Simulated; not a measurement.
# ThSe, a composed functional: a self-consistent calculation at fixed positions

Program: an electronic-structure code (development build), plane waves with its own PAW datasets. The cell is a known structure type with other elements put in, at an estimated volume, with no exact symmetry. It was generated, and needn't be a real material.

## Input

Lengths are in Å, energies in eV and positions fractional. Keys for the starting density, mixing and convergence are left out.

```yaml
crystal:
  lattice:
    - [0.0809894, 3.04050213, 2.9902423]
    - [3.20688915, -0.03244716, 3.10367886]
    - [3.20819435, 3.15524389, -0.03375235]
  atoms:
    - { symbol: Th, position: [0.992037, 0.015798, 0.012862] }
    - { symbol: Se, position: [0.51959, 0.495549, 0.490887] }
kpoints:
  mp_grid: { grid: [5, 5, 5], shift: [0.5, 0.0, 0.5] }
magnetization:
  spin_polarized: false
scf:
  occupations: { method: fermi_dirac, width: 0.0101 }
  lower_state_search: "off"
hamiltonian:
  pseudopotentials: { kind: paw }
  xc: { exchange: { b88: 0.39, rpbe: 0.61 }, correlation: vwn5 }
basis:
  ecutwfc: 420
```

## Result

- Free energy: -18890.3250 eV per cell, -9445.1625 eV per atom (its zero depends on the PAW datasets)
- Energy extrapolated to zero smearing: -18890.3247 eV per cell
- Valence electrons: 28
- k-points at the start of the run: 63
- Spin: not polarised

Electrons near each atom are the smooth valence density's integral over a sphere (radii in Å: Th 1.40, Se 1.40). The spheres may overlap, only waves up to 11 Å⁻¹ are summed, and the values aren't ionic charges.

| Atom | Electrons |
|---|---|
| Th 1 | 8.55 |
| Se 2 | 15.20 |

Long-wave Fourier components of the smooth valence density, as the integral over the cell of the density times exp(-iG·r), in electrons:

| h k l | d, Å | Re | Im |
|---|---|---|---|
| 0 0 1 | 3.653 | -6.85 | -1.15 |
| 0 1 0 | 3.652 | -6.90 | -0.89 |
| 1 1 1 | 3.598 | -6.94 | -0.23 |
| 1 0 0 | 3.476 | -6.90 | 1.73 |
| 0 1 1 | 3.165 | 15.4 | 0.19 |
| 1 0 1 | 3.111 | 15.2 | -0.86 |
| 1 1 0 | 3.061 | 14.9 | -1.24 |
| 1 1 2 | 2.249 | 10.5 | -0.20 |
| 0 1 -1 | 2.236 | 10.5 | -0.29 |
| 1 2 1 | 2.230 | 10.4 | -0.48 |
| 1 -1 0 | 2.189 | 10.0 | -1.04 |
| 1 0 -1 | 2.172 | 9.87 | -1.31 |
| 2 1 1 | 2.131 | 9.65 | -1.45 |
| 1 2 2 | 1.920 | -6.57 | -0.60 |

This state isn't known to be the ground state.
